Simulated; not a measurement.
# SBeO4, PBE: a self-consistent calculation at fixed positions

Program: an electronic-structure code (development build), plane waves with its own PAW datasets. The cell matches entry 1528540 of the Crystallography Open Database, at 1.028 times its volume per atom.

## Input

Lengths are in Å, energies in eV and positions fractional. Keys for the starting density, mixing and convergence are left out.

```yaml
crystal:
  lattice:
    - [0.0, 4.531951, 0.0]
    - [4.531951, 0.0, 0.0]
    - [2.265976, 2.265976, -3.482234]
  atoms:
    - { symbol: S, position: [0.0, 0.0, 0.0] }
    - { symbol: Be, position: [0.75, 0.25, 0.5] }
    - { symbol: O, position: [0.364, 0.002, 0.74] }
    - { symbol: O, position: [0.998, 0.104, 0.26] }
    - { symbol: O, position: [0.896, 0.258, 0.74] }
    - { symbol: O, position: [0.742, 0.636, 0.26] }
kpoints:
  mp_grid: { grid: [5, 5, 5], shift: [0.0, 0.0, 0.5] }
magnetization:
  spin_polarized: false
scf:
  occupations: { method: fermi_dirac }
  lower_state_search: "off"
hamiltonian:
  pseudopotentials: { kind: paw }
  xc: pbe
basis:
  ecutwfc: 420
```

## Result

- Free energy: -3265.3257 eV per cell, -544.2209 eV per atom (its zero depends on the PAW datasets)
- Energy extrapolated to zero smearing: -3265.3257 eV per cell
- Valence electrons: 32
- k-points at the start of the run: 21
- Spin: not polarised

Electrons near each atom are the smooth valence density's integral over a sphere (radii in Å: S 1.32, Be 1.31, O 0.95). The spheres may overlap, only waves up to 11 Å⁻¹ are summed, and the values aren't ionic charges.

| Atom | Electrons |
|---|---|
| S 1 | 9.49 |
| Be 2 | 5.12 |
| O 3 | 5.97 |
| O 4 | 5.97 |
| O 5 | 5.97 |
| O 6 | 5.97 |

Long-wave Fourier components of the smooth valence density, as its integral over the cell times exp(-iG·r), in electrons:

| h k l | d, Å | Re | Im |
|---|---|---|---|
| 0 1 1 | 3.799 | 8.51 | 5.09 |
| 1 0 0 | 3.799 | 8.51 | 5.09 |
| 0 1 0 | 3.799 | 8.51 | -5.09 |
| 1 0 1 | 3.799 | 8.51 | -5.09 |
| 0 0 1 | 3.482 | 0.90 | 0.00 |
| 1 1 1 | 3.205 | 3.18 | 0.00 |
| 1 -1 0 | 3.205 | 3.18 | 0.00 |
| 1 1 0 | 2.358 | 1.45 | -10.6 |
| 1 1 2 | 2.358 | 1.45 | 10.6 |
| 1 -1 -1 | 2.358 | 1.45 | 10.6 |
| 1 -1 1 | 2.358 | 1.45 | -10.6 |
| 0 2 1 | 2.266 | -5.77 | 0.00 |
| 2 0 1 | 2.266 | -5.77 | 0.00 |
| 0 1 2 | 2.066 | -3.09 | 2.34 |

This state isn't known to be the ground state.
